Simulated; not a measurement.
# RbF3V, PBE: a self-consistent calculation at fixed positions

Program: an electronic-structure code (development build), plane waves with its own PAW datasets. The cell is a slab in vacuum. It was generated, and needn't be a real material.

## Input

Lengths are in Å, energies in eV and positions fractional. Keys for the starting density, mixing and convergence are left out.

```yaml
crystal:
  lattice:
    - [4.237411, 0.0, 0.0]
    - [-0.017684, -4.239283, 0.0]
    - [0.0, 0.0, 19.22890046]
  atoms:
    - { symbol: Rb, position: [0.003863, 0.992754, 0.44268266] }
    - { symbol: F, position: [0.989413, 0.524317, 0.55795704] }
    - { symbol: F, position: [0.495461, 0.489108, 0.44204296] }
    - { symbol: F, position: [0.506767, 0.993273, 0.54985253] }
    - { symbol: V, position: [0.508357, 0.50126, 0.55477831] }
kpoints:
  mp_grid: { grid: [4, 4, 1], shift: [0.0, 0.0, 0.0] }
magnetization:
  spin_polarized: false
scf:
  occupations: { method: fermi_dirac, width: 0.1156 }
  lower_state_search: "off"
hamiltonian:
  pseudopotentials: { kind: paw }
  xc: pbe
efield:
  axis: 3
  dipole_correction: true
basis:
  ecutwfc: 420
```

## Result

- Free energy: -8607.0353 eV per cell, -1721.4071 eV per atom (its zero depends on the PAW datasets)
- Energy extrapolated to zero smearing: -8606.8356 eV per cell
- Valence electrons: 43
- k-points at the start of the run: 10
- Spin: not polarised

Electrons near each atom are the smooth valence density's integral over a sphere (radii in Å: Rb 1.40, F 0.96, V 1.40). The spheres may overlap, only waves up to 11 Å⁻¹ are summed, and the values aren't ionic charges.

| Atom | Electrons |
|---|---|
| Rb 1 | 7.45 |
| F 2 | 6.68 |
| F 3 | 6.66 |
| F 4 | 6.69 |
| V 5 | 11.92 |

Long-wave Fourier components of the smooth valence density, as its integral over the cell times exp(-iG·r), in electrons:

| h k l | d, Å | Re | Im |
|---|---|---|---|
| 0 0 1 | 19.229 | -39.9 | 3.40 |
| 0 0 2 | 9.614 | 31.5 | -6.43 |
| 0 0 3 | 6.410 | -19.6 | 8.72 |
| 0 0 4 | 4.807 | 6.38 | -10.0 |
| 0 1 0 | 4.239 | -10.4 | 1.12 |
| 1 0 0 | 4.237 | -10.5 | 0.88 |
| 0 1 1 | 4.140 | 9.12 | -4.35 |
| 0 1 -1 | 4.140 | 10.1 | 2.25 |
| 1 0 1 | 4.138 | 9.40 | -3.54 |
| 1 0 -1 | 4.138 | 10.4 | 1.89 |
| 0 1 2 | 3.879 | -6.55 | 6.76 |
| 0 1 -2 | 3.879 | -8.41 | -5.07 |
| 1 0 2 | 3.877 | -7.39 | 5.66 |
| 1 0 -2 | 3.877 | -9.26 | -4.28 |

This state isn't known to be the ground state.
